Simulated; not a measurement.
# CeCl, r2SCAN: a self-consistent calculation at fixed positions

Program: an electronic-structure code (development build), plane waves with its own PAW datasets. The cell is a known structure type with other elements put in, then strained and with its atoms displaced. It was generated, and needn't be a real material.

## Input

Lengths are in Å, energies in eV and positions fractional. Keys for the starting density, mixing and convergence are left out.

```yaml
crystal:
  lattice:
    - [0.10799, 3.137852, 3.131642]
    - [3.181117, -0.035947, 3.275579]
    - [3.072391, 3.173063, 0.072779]
  atoms:
    - { symbol: Ce, position: [0.928157, 0.073512, 0.021406] }
    - { symbol: Cl, position: [0.452528, 0.552845, 0.516126] }
kpoints:
  mp_grid: { grid: [5, 5, 5], shift: [0.5, 0.0, 0.0] }
magnetization:
  spin_polarized: false
scf:
  occupations: { method: fermi_dirac }
  lower_state_search: standard
hamiltonian:
  pseudopotentials: { kind: paw }
  xc: r2scan
basis:
  ecutwfc: 500
```

## Result

- Free energy: -7675.7306 eV per cell, -3837.8653 eV per atom (its zero depends on the PAW datasets)
- Energy extrapolated to zero smearing: -7675.6005 eV per cell
- Valence electrons: 19
- k-points at the start of the run: 63
- Spin: not polarised

Electrons near each atom are the smooth valence density's integral over a sphere (radii in Å: Ce 1.40, Cl 1.28). The spheres may overlap, only waves up to 11 Å⁻¹ are summed, and the values aren't ionic charges.

| Atom | Electrons |
|---|---|
| Ce 1 | 9.27 |
| Cl 2 | 6.23 |

Long-wave Fourier components of the smooth valence density, as its integral over the cell times exp(-iG·r), in electrons:

| h k l | d, Å | Re | Im |
|---|---|---|---|
| 0 1 0 | 3.732 | 1.36 | -1.34 |
| 1 1 1 | 3.678 | 1.68 | -0.29 |
| 0 0 1 | 3.561 | 1.54 | -0.36 |
| 1 0 0 | 3.510 | 1.12 | 1.27 |
| 1 0 1 | 3.173 | 8.39 | 2.29 |
| 1 1 0 | 3.161 | 8.66 | -0.18 |
| 0 1 1 | 3.067 | 7.12 | -4.14 |
| 1 2 1 | 2.282 | 4.00 | -2.41 |
| 0 1 -1 | 2.265 | 4.40 | -1.28 |
| 2 1 1 | 2.215 | 4.16 | 1.03 |
| 1 1 2 | 2.206 | 4.09 | -1.09 |
| 1 -1 0 | 2.204 | 2.96 | 2.95 |
| 1 0 -1 | 2.129 | 3.30 | 1.80 |
| 1 2 0 | 1.952 | 0.11 | -0.22 |

This state isn't known to be the ground state.
